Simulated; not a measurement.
# AsH2, r2SCAN: a self-consistent calculation at fixed positions

Program: an electronic-structure code (development build), plane waves with its own PAW datasets. The system is an isolated atom, molecule or cluster in a periodic box.

## Input

Lengths are in Å, energies in eV and positions fractional. Keys for the starting density, mixing and convergence are left out.

```yaml
crystal:
  lattice:
    - [10.837794, 0.0, 0.0]
    - [0.0, 10.101125, 0.0]
    - [0.0, 0.0, 10.583775]
  atoms:
    - { symbol: As, position: [0.489628411, 0.56366161, 0.468431645], spin: 1.0 }
    - { symbol: H, position: [0.569661581, 0.512731189, 0.568204042] }
    - { symbol: H, position: [0.430338419, 0.43633839, 0.431795958] }
kpoints:
  mp_grid: { grid: [1, 1, 1], shift: [0.0, 0.0, 0.0] }
magnetization:
  spin_polarized: true
scf:
  occupations: { method: gaussian, width: 0.082 }
hamiltonian:
  pseudopotentials: { kind: paw }
  xc: r2scan
basis:
  ecutwfc: 500
```

## Result

- Free energy: -4894.9774 eV per cell, -1631.6591 eV per atom (its zero depends on the PAW datasets)
- Energy extrapolated to zero smearing: -4894.9774 eV per cell
- Valence electrons: 17
- k-points at the start of the run: 1
- Spin: collinear
- Total spin moment of the cell: about 1.0 μB

Electrons near each atom are the smooth valence density's integral over a sphere (radii in Å: As 1.40, H 0.66). The spheres may overlap, only waves up to 11 Å⁻¹ are summed, and the values aren't ionic charges. The spin moments are the program's own, from other spheres that don't overlap.

| Atom | Electrons | Spin moment, μB |
|---|---|---|
| As 1 | 14.23 | 0.05 |
| H 2 | 0.74 | -0.01 |
| H 3 | 0.72 | -0.01 |

Long-wave Fourier components of the smooth valence density, as its integral over the cell times exp(-iG·r), in electrons:

| h k l | d, Å | Re | Im |
|---|---|---|---|
| 1 0 0 | 10.838 | -16.2 | -0.95 |
| 0 0 1 | 10.584 | -15.9 | -2.86 |
| 0 1 0 | 10.101 | -15.0 | 5.33 |
| 1 0 1 | 7.572 | 14.7 | 3.65 |
| 1 0 -1 | 7.572 | 15.6 | -1.85 |
| 1 1 0 | 7.389 | 14.5 | -4.36 |
| 1 -1 0 | 7.389 | 14.1 | 5.95 |
| 0 1 1 | 7.307 | 15.0 | -2.56 |
| 0 1 -1 | 7.307 | 13.2 | -7.52 |
| 1 1 1 | 6.059 | -14.1 | 1.71 |
| 1 1 -1 | 6.059 | -13.2 | 6.53 |
| 1 -1 1 | 6.059 | -11.9 | -8.03 |
| 1 -1 -1 | 6.059 | -14.6 | -3.26 |
| 2 0 0 | 5.419 | 14.1 | 1.70 |

This state isn't known to be the ground state.
